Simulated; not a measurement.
# CsNbCl3, PBE: a self-consistent calculation at fixed positions

Program: an electronic-structure code (development build), plane waves with its own PAW datasets. The cell is a known structure type with other elements put in, then strained and with its atoms displaced. It was generated, and needn't be a real material.

## Input

Lengths are in Å, energies in eV and positions fractional. Keys for the starting density, mixing and convergence are left out.

```yaml
crystal:
  lattice:
    - [5.088492, -0.026081, 0.032005]
    - [-0.026081, 5.234342, -0.01123]
    - [0.032005, -0.01123, 5.131649]
  atoms:
    - { symbol: Cs, position: [0.054778, 0.076453, 0.956275] }
    - { symbol: Nb, position: [0.513652, 0.555723, 0.477169] }
    - { symbol: Cl, position: [0.990711, 0.49915, 0.484661] }
    - { symbol: Cl, position: [0.450817, 0.989178, 0.523229] }
    - { symbol: Cl, position: [0.526131, 0.524321, 0.941928] }
kpoints:
  mp_grid: { grid: [4, 4, 4], shift: [0.5, 0.0, 0.0] }
magnetization:
  spin_polarized: false
scf:
  occupations: { method: fermi_dirac }
  lower_state_search: "off"
hamiltonian:
  pseudopotentials: { kind: paw }
  xc: pbe
basis:
  ecutwfc: 420
```

## Result

- Free energy: -13466.4976 eV per cell, -2693.2995 eV per atom (its zero depends on the PAW datasets)
- Energy extrapolated to zero smearing: -13466.4129 eV per cell
- Valence electrons: 43
- k-points at the start of the run: 32
- Spin: not polarised

Electrons near each atom are the smooth valence density's integral over a sphere (radii in Å: Cs 1.40, Nb 1.40, Cl 1.28). The spheres may overlap, only waves up to 11 Å⁻¹ are summed, and the values aren't ionic charges.

| Atom | Electrons |
|---|---|
| Cs 1 | 6.71 |
| Nb 2 | 11.36 |
| Cl 3 | 6.29 |
| Cl 4 | 6.34 |
| Cl 5 | 6.30 |

Long-wave Fourier components of the smooth valence density, as its integral over the cell times exp(-iG·r), in electrons:

| h k l | d, Å | Re | Im |
|---|---|---|---|
| 0 1 0 | 5.234 | -9.76 | 1.93 |
| 0 0 1 | 5.131 | -10.1 | 2.45 |
| 1 0 0 | 5.088 | -9.66 | -1.59 |
| 0 1 -1 | 3.672 | 6.46 | -5.93 |
| 1 -1 0 | 3.667 | 7.73 | 1.39 |
| 0 1 1 | 3.656 | 7.69 | -2.75 |
| 1 0 1 | 3.636 | 7.92 | -0.71 |
| 1 1 0 | 3.630 | 5.81 | -9.79 |
| 1 0 -1 | 3.591 | 6.94 | 0.11 |
| 1 -1 1 | 3.000 | 6.76 | 0.56 |
| 1 1 1 | 2.972 | 6.34 | 2.04 |
| 1 -1 -1 | 2.967 | 6.09 | -1.39 |
| 1 1 -1 | 2.955 | 4.82 | 0.56 |
| 0 2 0 | 2.617 | 13.9 | -5.88 |

This state isn't known to be the ground state.
